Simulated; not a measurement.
# B4Er2NiCa2N2, a composed functional: a self-consistent calculation at fixed positions

Program: an electronic-structure code (development build), plane waves with its own PAW datasets. The cell is a stack of two films. It was generated, and needn't be a real material.

## Input

Lengths are in Å, energies in eV and positions fractional. Keys for the starting density, mixing and convergence are left out.

```yaml
crystal:
  lattice:
    - [5.877668, -0.001892, -0.007898]
    - [1.029251, 3.294631, -0.009613]
    - [-0.012085, -0.022379, 8.975454]
  atoms:
    - { symbol: B, position: [0.457223, 0.193736, 0.132958] }
    - { symbol: B, position: [0.089563, 0.888909, 0.352948] }
    - { symbol: B, position: [0.591808, 0.627885, 0.075146] }
    - { symbol: B, position: [0.22443, 0.346816, 0.277381] }
    - { symbol: Er, position: [0.037287, 0.910844, 0.102447] }
    - { symbol: Er, position: [0.643472, 0.618886, 0.312952] }
    - { symbol: Ni, position: [0.479887, 0.554243, 0.820704] }
    - { symbol: Ca, position: [0.828721, 0.833642, 0.671593] }
    - { symbol: Ca, position: [0.253383, 0.139905, 0.523013] }
    - { symbol: "N", position: [0.201248, 0.62963, 0.766742] }
    - { symbol: "N", position: [0.730415, 0.39487, 0.89671] }
kpoints:
  mp_grid: { grid: [3, 6, 2], shift: [0.0, 0.5, 0.5] }
magnetization:
  spin_polarized: false
scf:
  occupations: { method: fermi_dirac }
  lower_state_search: "off"
hamiltonian:
  pseudopotentials: { kind: paw }
  xc:
    exchange: { pbe: { weight: 1.0, kappa: 1.171, mu: 0.1205 } }
    correlation: { pbe: { weight: 1.0, beta: 0.0351 } }
basis:
  ecutwfc: 420
```

## Result

- Free energy: -34728.0135 eV per cell, -3157.0921 eV per atom (its zero depends on the PAW datasets)
- Energy extrapolated to zero smearing: -34727.4419 eV per cell
- Valence electrons: 104
- k-points at the start of the run: 18
- Spin: not polarised

Electrons near each atom are the smooth valence density's integral over a sphere (radii in Å: B 1.15, Er 1.40, Ni 1.38, Ca 1.40, N 1.02). The spheres may overlap, only waves up to 11 Å⁻¹ are summed, and the values aren't ionic charges.

| Atom | Electrons |
|---|---|
| B 1 | 2.75 |
| B 2 | 2.82 |
| B 3 | 2.83 |
| B 4 | 2.87 |
| Er 5 | 20.11 |
| Er 6 | 20.26 |
| Ni 7 | 19.26 |
| Ca 8 | 8.59 |
| Ca 9 | 8.85 |
| N 10 | 4.82 |
| N 11 | 5.00 |

Long-wave Fourier components of the smooth valence density, as its integral over the cell times exp(-iG·r), in electrons:

| h k l | d, Å | Re | Im |
|---|---|---|---|
| 0 0 1 | 8.975 | 9.17 | -7.08 |
| 1 0 0 | 5.611 | -6.93 | 4.49 |
| 1 0 -1 | 4.760 | -0.67 | 9.23 |
| 1 0 1 | 4.755 | 11.8 | -10.3 |
| 0 0 2 | 4.488 | -19.4 | 3.56 |
| 1 0 -2 | 3.506 | 25.4 | 20.4 |
| 1 0 2 | 3.503 | 6.80 | -42.2 |
| 1 1 0 | 3.303 | 23.2 | -10.7 |
| 0 1 0 | 3.295 | -10.1 | 23.7 |
| 1 1 -1 | 3.106 | 37.0 | 1.90 |
| 0 1 -1 | 3.098 | -3.78 | 14.7 |
| 1 1 1 | 3.094 | 11.8 | 12.2 |
| 0 1 1 | 3.088 | 4.11 | -5.50 |
| 0 0 3 | 2.992 | -5.77 | -11.1 |

This state isn't known to be the ground state.
